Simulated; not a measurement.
# Gd2Pb6, PBE: a self-consistent calculation at fixed positions

Program: an electronic-structure code (development build), plane waves with its own PAW datasets. The cell is strained, with displaced atoms. It was generated, and needn't be a real material.

## Input

Lengths are in Å, energies in eV and positions fractional. Keys for the starting density, mixing and convergence are left out.

```yaml
crystal:
  lattice:
    - [5.261148, -0.018021, -5.043441]
    - [-0.001187, 4.748782, 0.016834]
    - [5.011714, 0.015648, 4.794006]
  atoms:
    - { symbol: Gd, position: [0.970984, 0.010736, 0.00694] }
    - { symbol: Gd, position: [0.526112, 0.986782, 0.508162] }
    - { symbol: Pb, position: [0.257334, 0.485482, 0.763827] }
    - { symbol: Pb, position: [0.743867, 0.473398, 0.249843] }
    - { symbol: Pb, position: [0.985297, 0.985438, 0.514111] }
    - { symbol: Pb, position: [0.515087, 0.024857, 0.966309] }
    - { symbol: Pb, position: [0.258602, 0.524217, 0.260777] }
    - { symbol: Pb, position: [0.776165, 0.520251, 0.711988] }
kpoints:
  mp_grid: { grid: [3, 4, 3], shift: [0.5, 0.0, 0.5] }
magnetization:
  spin_polarized: false
scf:
  occupations: { method: gaussian, width: 0.2584 }
  lower_state_search: "off"
hamiltonian:
  pseudopotentials: { kind: paw }
  xc: pbe
basis:
  ecutwfc: 420
```

## Result

- Free energy: -90091.4931 eV per cell, -11261.4366 eV per atom (its zero depends on the PAW datasets)
- Energy extrapolated to zero smearing: -90090.5640 eV per cell
- Valence electrons: 120
- k-points at the start of the run: 19
- Spin: not polarised

Electrons near each atom are the smooth valence density's integral over a sphere (radii in Å: Gd 1.40, Pb 1.40). The spheres may overlap, only waves up to 11 Å⁻¹ are summed, and the values aren't ionic charges.

| Atom | Electrons |
|---|---|
| Gd 1 | 15.81 |
| Gd 2 | 15.84 |
| Pb 3 | 12.01 |
| Pb 4 | 12.07 |
| Pb 5 | 12.07 |
| Pb 6 | 12.03 |
| Pb 7 | 11.98 |
| Pb 8 | 12.10 |

Long-wave Fourier components of the smooth valence density, as the integral over the cell of the density times exp(-iG·r), in electrons:

| h k l | d, Å | Re | Im |
|---|---|---|---|
| 1 0 0 | 7.281 | 0.25 | 7.73 |
| 0 0 1 | 6.929 | -2.86 | 3.40 |
| 1 0 1 | 5.132 | 6.60 | -2.93 |
| 1 0 -1 | 4.914 | 6.25 | -2.02 |
| 0 1 0 | 4.749 | 6.98 | -0.24 |
| 1 -1 0 | 3.987 | -1.21 | 5.72 |
| 1 1 0 | 3.968 | 0.82 | 6.96 |
| 0 1 1 | 3.926 | 1.45 | -1.64 |
| 0 1 -1 | 3.908 | 2.08 | -7.69 |
| 2 0 0 | 3.641 | 5.22 | 4.33 |
| 1 -1 1 | 3.486 | 5.93 | 2.36 |
| 1 1 1 | 3.485 | 6.03 | -5.40 |
| 0 0 2 | 3.464 | 6.38 | -1.55 |
| 1 -1 -1 | 3.427 | 5.97 | 1.01 |

This state isn't known to be the ground state. Spin polarisation was switched off, and a magnetic state may lie much lower.
